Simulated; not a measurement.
# Sb2O6Ba6B2, PBE: a self-consistent calculation at fixed positions

Program: an electronic-structure code (development build), plane waves with its own PAW datasets. The cell is a known structure type with other elements put in, then strained and with its atoms displaced. It was generated, and needn't be a real material.

## Input

Lengths are in Å, energies in eV and positions fractional. Keys for the starting density, mixing and convergence are left out.

```yaml
crystal:
  lattice:
    - [5.579315, 0.013791, -0.071702]
    - [-2.777714, 4.76968, 0.015191]
    - [-0.17648, -0.058716, 13.476462]
  atoms:
    - { symbol: Sb, position: [0.998556, 0.991637, 0.003504] }
    - { symbol: Sb, position: [0.997002, 0.987026, 0.499485] }
    - { symbol: O, position: [0.522187, 0.044185, 0.248349] }
    - { symbol: O, position: [0.481254, 0.526383, 0.753204] }
    - { symbol: O, position: [0.952918, 0.477277, 0.246914] }
    - { symbol: O, position: [0.471662, 0.954183, 0.754652] }
    - { symbol: O, position: [0.529861, 0.486476, 0.25044] }
    - { symbol: O, position: [0.043786, 0.533325, 0.747967] }
    - { symbol: Ba, position: [0.329298, 0.660189, 0.099471] }
    - { symbol: Ba, position: [0.650552, 0.313655, 0.601405] }
    - { symbol: Ba, position: [0.324219, 0.662293, 0.399327] }
    - { symbol: Ba, position: [0.668824, 0.339551, 0.896871] }
    - { symbol: B, position: [0.320976, 0.661978, 0.748225] }
    - { symbol: B, position: [0.656833, 0.338722, 0.250145] }
    - { symbol: Ba, position: [0.998468, 0.001776, 0.24828] }
    - { symbol: Ba, position: [0.003418, 0.008894, 0.746081] }
kpoints:
  mp_grid: { grid: [4, 4, 2], shift: [0.0, 0.0, 0.0] }
magnetization:
  spin_polarized: false
scf:
  occupations: { method: gaussian, width: 0.0124 }
  lower_state_search: "off"
hamiltonian:
  pseudopotentials: { kind: paw }
  xc: pbe
basis:
  ecutwfc: 420
```

## Result

- Free energy: -52403.3966 eV per cell, -3275.2123 eV per atom (its zero depends on the PAW datasets)
- Energy extrapolated to zero smearing: -52403.3966 eV per cell
- Valence electrons: 132
- k-points at the start of the run: 20
- Spin: not polarised

Electrons near each atom are the smooth valence density's integral over a sphere (radii in Å: Sb 1.40, O 0.95, Ba 1.40, B 1.15). The spheres may overlap, only waves up to 11 Å⁻¹ are summed, and the values aren't ionic charges.

| Atom | Electrons |
|---|---|
| Sb 1 | 13.30 |
| Sb 2 | 13.31 |
| O 3 | 5.82 |
| O 4 | 5.82 |
| O 5 | 5.81 |
| O 6 | 5.84 |
| O 7 | 5.91 |
| O 8 | 5.89 |
| Ba 9 | 7.40 |
| Ba 10 | 7.39 |
| Ba 11 | 7.39 |
| Ba 12 | 7.40 |
| B 13 | 5.25 |
| B 14 | 5.27 |
| Ba 15 | 7.44 |
| Ba 16 | 7.44 |

Long-wave Fourier components of the smooth valence density, as its integral over the cell times exp(-iG·r), in electrons:

| h k l | d, Å | Re | Im |
|---|---|---|---|
| 0 0 1 | 13.473 | 0.22 | -0.18 |
| 0 0 2 | 6.736 | -19.0 | -0.92 |
| 1 0 0 | 4.827 | 11.4 | -0.14 |
| 1 -1 0 | 4.807 | 11.2 | -1.73 |
| 0 1 0 | 4.776 | 11.3 | 1.63 |
| 1 0 -1 | 4.583 | 2.34 | 0.92 |
| 1 -1 -1 | 4.553 | -3.14 | 0.88 |
| 0 1 -1 | 4.514 | -3.67 | -0.18 |
| 1 0 1 | 4.506 | -2.28 | -0.44 |
| 1 -1 1 | 4.502 | 3.40 | -0.32 |
| 0 0 3 | 4.491 | -0.80 | -0.98 |
| 0 1 1 | 4.490 | 2.24 | 0.26 |
| 1 0 -2 | 3.974 | 21.1 | 0.79 |
| 1 -1 -2 | 3.946 | 20.7 | -0.16 |

This state isn't known to be the ground state.
